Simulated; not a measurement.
# Rh4Ti4Ge4, r2SCAN: a self-consistent calculation at fixed positions

Program: an electronic-structure code (development build), plane waves with its own PAW datasets. The cell is a known structure type with other elements put in, at an estimated volume. It was generated, and needn't be a real material.

## Input

Lengths are in Å, energies in eV and positions fractional. Keys for the starting density, mixing and convergence are left out.

```yaml
crystal:
  lattice:
    - [6.109844, 0.0, 0.0]
    - [0.0, 3.680954, 0.0]
    - [0.0, 0.0, 7.126544]
  atoms:
    - { symbol: Rh, position: [0.855, 0.25, 0.064] }
    - { symbol: Rh, position: [0.645, 0.75, 0.564] }
    - { symbol: Rh, position: [0.355, 0.25, 0.436] }
    - { symbol: Rh, position: [0.145, 0.75, 0.936] }
    - { symbol: Ti, position: [0.972, 0.25, 0.684] }
    - { symbol: Ti, position: [0.528, 0.75, 0.184] }
    - { symbol: Ti, position: [0.472, 0.25, 0.816] }
    - { symbol: Ti, position: [0.028, 0.75, 0.316] }
    - { symbol: Ge, position: [0.243, 0.25, 0.122] }
    - { symbol: Ge, position: [0.257, 0.75, 0.622] }
    - { symbol: Ge, position: [0.743, 0.25, 0.378] }
    - { symbol: Ge, position: [0.757, 0.75, 0.878] }
kpoints:
  mp_grid: { grid: [3, 5, 3], shift: [0.5, 0.5, 0.0] }
magnetization:
  spin_polarized: false
scf:
  occupations: { method: fermi_dirac, width: 0.1488 }
  lower_state_search: "off"
hamiltonian:
  pseudopotentials: { kind: paw }
  xc: r2scan
basis:
  ecutwfc: 500
```

## Result

- Free energy: -52898.5924 eV per cell, -4408.2160 eV per atom (its zero depends on the PAW datasets)
- Energy extrapolated to zero smearing: -52898.3137 eV per cell
- Valence electrons: 172
- k-points at the start of the run: 12
- Spin: not polarised

Electrons near each atom are the smooth valence density's integral over a sphere (radii in Å: Rh 1.40, Ti 1.40, Ge 1.40). The spheres may overlap, only waves up to 11 Å⁻¹ are summed, and the values aren't ionic charges.

| Atom | Electrons |
|---|---|
| Rh 1 | 16.89 |
| Rh 2 | 16.89 |
| Rh 3 | 16.89 |
| Rh 4 | 16.89 |
| Ti 5 | 11.14 |
| Ti 6 | 11.14 |
| Ti 7 | 11.14 |
| Ti 8 | 11.14 |
| Ge 9 | 13.97 |
| Ge 10 | 13.97 |
| Ge 11 | 13.97 |
| Ge 12 | 13.97 |

Long-wave Fourier components of the smooth valence density, as its integral over the cell times exp(-iG·r), in electrons:

| h k l | d, Å | Re | Im |
|---|---|---|---|
| 1 0 1 | 4.638 | 17.7 | 0.00 |
| 1 0 -1 | 4.638 | 17.7 | 0.00 |
| 0 0 2 | 3.563 | 13.1 | 0.00 |
| 0 1 1 | 3.271 | -17.8 | 0.00 |
| 0 1 -1 | 3.271 | 17.8 | 0.00 |
| 1 0 2 | 3.078 | -10.5 | 0.00 |
| 1 0 -2 | 3.078 | 10.5 | 0.00 |
| 2 0 0 | 3.055 | -22.3 | 0.00 |
| 1 1 1 | 2.883 | 0.90 | 0.00 |
| 1 1 -1 | 2.883 | 0.90 | 0.00 |
| 1 -1 1 | 2.883 | -0.90 | 0.00 |
| 1 -1 -1 | 2.883 | -0.90 | 0.00 |
| 2 0 1 | 2.808 | 4.41 | 0.00 |
| 2 0 -1 | 2.808 | -4.41 | 0.00 |

This state isn't known to be the ground state.
